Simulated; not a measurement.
# BrNC7H4, r2SCAN: a self-consistent calculation at fixed positions

Program: an electronic-structure code (development build), plane waves with its own PAW datasets. The cell is a slab in vacuum. It was generated, and needn't be a real material.

## Input

Lengths are in Å, energies in eV and positions fractional. Keys for the starting density, mixing and convergence are left out.

```yaml
crystal:
  lattice:
    - [4.233353, 0.0, 0.0]
    - [0.148416, -15.108159, 0.0]
    - [0.0, 0.0, 19.11233652]
  atoms:
    - { symbol: Br, position: [0.588503, 0.985572, 0.47159339] }
    - { symbol: "N", position: [0.797508, 0.183387, 0.51789175] }
    - { symbol: C, position: [0.088733, 0.332588, 0.55433035] }
    - { symbol: C, position: [0.157022, 0.393536, 0.50114878] }
    - { symbol: C, position: [0.148506, 0.735539, 0.47923049] }
    - { symbol: H, position: [0.05983, 0.382132, 0.45192545] }
    - { symbol: H, position: [0.075813, 0.694335, 0.51526634] }
    - { symbol: C, position: [0.314869, 0.473341, 0.52083244] }
    - { symbol: C, position: [0.311307, 0.813376, 0.49817474] }
    - { symbol: H, position: [0.364919, 0.519096, 0.47767677] }
    - { symbol: H, position: [0.3776, 0.827702, 0.55526108] }
    - { symbol: C, position: [0.382881, 0.873025, 0.44473893] }
    - { symbol: C, position: [0.922402, 0.249975, 0.53598582] }
kpoints:
  mp_grid: { grid: [4, 2, 1], shift: [0.5, 0.5, 0.0] }
magnetization:
  spin_polarized: false
scf:
  occupations: { method: cold, width: 0.0184 }
  lower_state_search: "off"
hamiltonian:
  pseudopotentials: { kind: paw }
  xc: r2scan
efield:
  axis: 3
  dipole_correction: true
basis:
  ecutwfc: 500
```

## Result

- Free energy: -4986.4067 eV per cell, -383.5697 eV per atom (its zero depends on the PAW datasets)
- Energy extrapolated to zero smearing: -4986.4062 eV per cell
- Valence electrons: 44
- k-points at the start of the run: 4
- Spin: not polarised

Electrons near each atom are the smooth valence density's integral over a sphere (radii in Å: Br 1.40, N 1.02, C 1.06, H 0.66). The spheres may overlap, only waves up to 11 Å⁻¹ are summed, and the values aren't ionic charges.

| Atom | Electrons |
|---|---|
| Br 1 | 6.05 |
| N 2 | 5.14 |
| C 3 | 4.05 |
| C 4 | 4.63 |
| C 5 | 4.08 |
| H 6 | 0.91 |
| H 7 | 1.02 |
| C 8 | 3.91 |
| C 9 | 4.57 |
| H 10 | 0.86 |
| H 11 | 0.77 |
| C 12 | 3.75 |
| C 13 | 4.72 |

Long-wave Fourier components of the smooth valence density, as its integral over the cell times exp(-iG·r), in electrons:

| h k l | d, Å | Re | Im |
|---|---|---|---|
| 0 0 1 | 19.112 | -42.4 | 0.18 |
| 0 1 0 | 15.108 | 2.25 | -2.78 |
| 0 1 1 | 11.852 | 1.69 | 0.03 |
| 0 1 -1 | 11.852 | -5.81 | 5.31 |
| 0 0 2 | 9.556 | 37.9 | -0.40 |
| 0 1 2 | 8.076 | -5.33 | 2.39 |
| 0 1 -2 | 8.076 | 8.39 | -7.10 |
| 0 2 0 | 7.554 | -4.78 | 11.8 |
| 0 2 1 | 7.025 | 5.16 | -13.2 |
| 0 2 -1 | 7.025 | 4.08 | -9.04 |
| 0 0 3 | 6.371 | -31.4 | 0.67 |
| 0 2 2 | 5.926 | -5.20 | 13.1 |
| 0 2 -2 | 5.926 | -3.18 | 5.46 |
| 0 1 3 | 5.870 | 8.08 | -4.08 |

This state isn't known to be the ground state.
